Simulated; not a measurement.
# Si2V6, PBE: a self-consistent calculation at fixed positions

Program: an electronic-structure code (development build), plane waves with its own PAW datasets. The cell is strained, with displaced atoms. It was generated, and needn't be a real material.

## Input

Lengths are in Å, energies in eV and positions fractional. Keys for the starting density, mixing and convergence are left out.

```yaml
crystal:
  lattice:
    - [4.789315, -0.003165, 0.039515]
    - [-0.003165, 4.818926, -0.024504]
    - [0.039515, -0.024504, 4.81882]
  atoms:
    - { symbol: Si, position: [0.997682, 0.995206, 0.984115] }
    - { symbol: Si, position: [0.49379, 0.489772, 0.507846] }
    - { symbol: V, position: [0.245829, 0.986405, 0.506053] }
    - { symbol: V, position: [0.492274, 0.75455, 0.005389] }
    - { symbol: V, position: [0.739381, 0.991945, 0.495521] }
    - { symbol: V, position: [0.495202, 0.265539, 0.993428] }
    - { symbol: V, position: [0.007145, 0.494568, 0.75847] }
    - { symbol: V, position: [0.98799, 0.510713, 0.243926] }
kpoints:
  mp_grid: { grid: [4, 4, 4], shift: [0.5, 0.0, 0.0] }
magnetization:
  spin_polarized: false
scf:
  occupations: { method: fermi_dirac }
  lower_state_search: "off"
hamiltonian:
  pseudopotentials: { kind: paw }
  xc: pbe
basis:
  ecutwfc: 420
```

## Result

- Free energy: -18749.6120 eV per cell, -2343.7015 eV per atom (its zero depends on the PAW datasets)
- Energy extrapolated to zero smearing: -18749.4372 eV per cell
- Valence electrons: 86
- k-points at the start of the run: 32
- Spin: not polarised

Electrons near each atom are the smooth valence density's integral over a sphere (radii in Å: Si 1.40, V 1.40). The spheres may overlap, only waves up to 11 Å⁻¹ are summed, and the values aren't ionic charges.

| Atom | Electrons |
|---|---|
| Si 1 | 3.64 |
| Si 2 | 3.64 |
| V 3 | 12.43 |
| V 4 | 12.43 |
| V 5 | 12.41 |
| V 6 | 12.42 |
| V 7 | 12.45 |
| V 8 | 12.40 |

Long-wave Fourier components of the smooth valence density, as its integral over the cell times exp(-iG·r), in electrons:

| h k l | d, Å | Re | Im |
|---|---|---|---|
| 0 1 0 | 4.819 | -0.77 | 1.80 |
| 0 0 1 | 4.818 | 0.98 | 0.57 |
| 1 0 0 | 4.789 | -0.46 | -0.61 |
| 1 0 1 | 3.425 | -12.3 | -0.57 |
| 0 1 -1 | 3.425 | -18.4 | -1.17 |
| 1 -1 0 | 3.399 | -15.4 | -0.59 |
| 1 1 0 | 3.395 | -14.5 | 0.24 |
| 0 1 1 | 3.390 | -15.1 | -0.93 |
| 1 0 -1 | 3.369 | -15.7 | -0.67 |
| 1 -1 1 | 2.802 | -0.36 | 0.17 |
| 1 1 1 | 2.781 | -0.22 | 0.16 |
| 1 1 -1 | 2.769 | 0.25 | -0.29 |
| 1 -1 -1 | 2.753 | 0.90 | -0.11 |
| 0 2 0 | 2.409 | 14.7 | 3.25 |

This state isn't known to be the ground state.
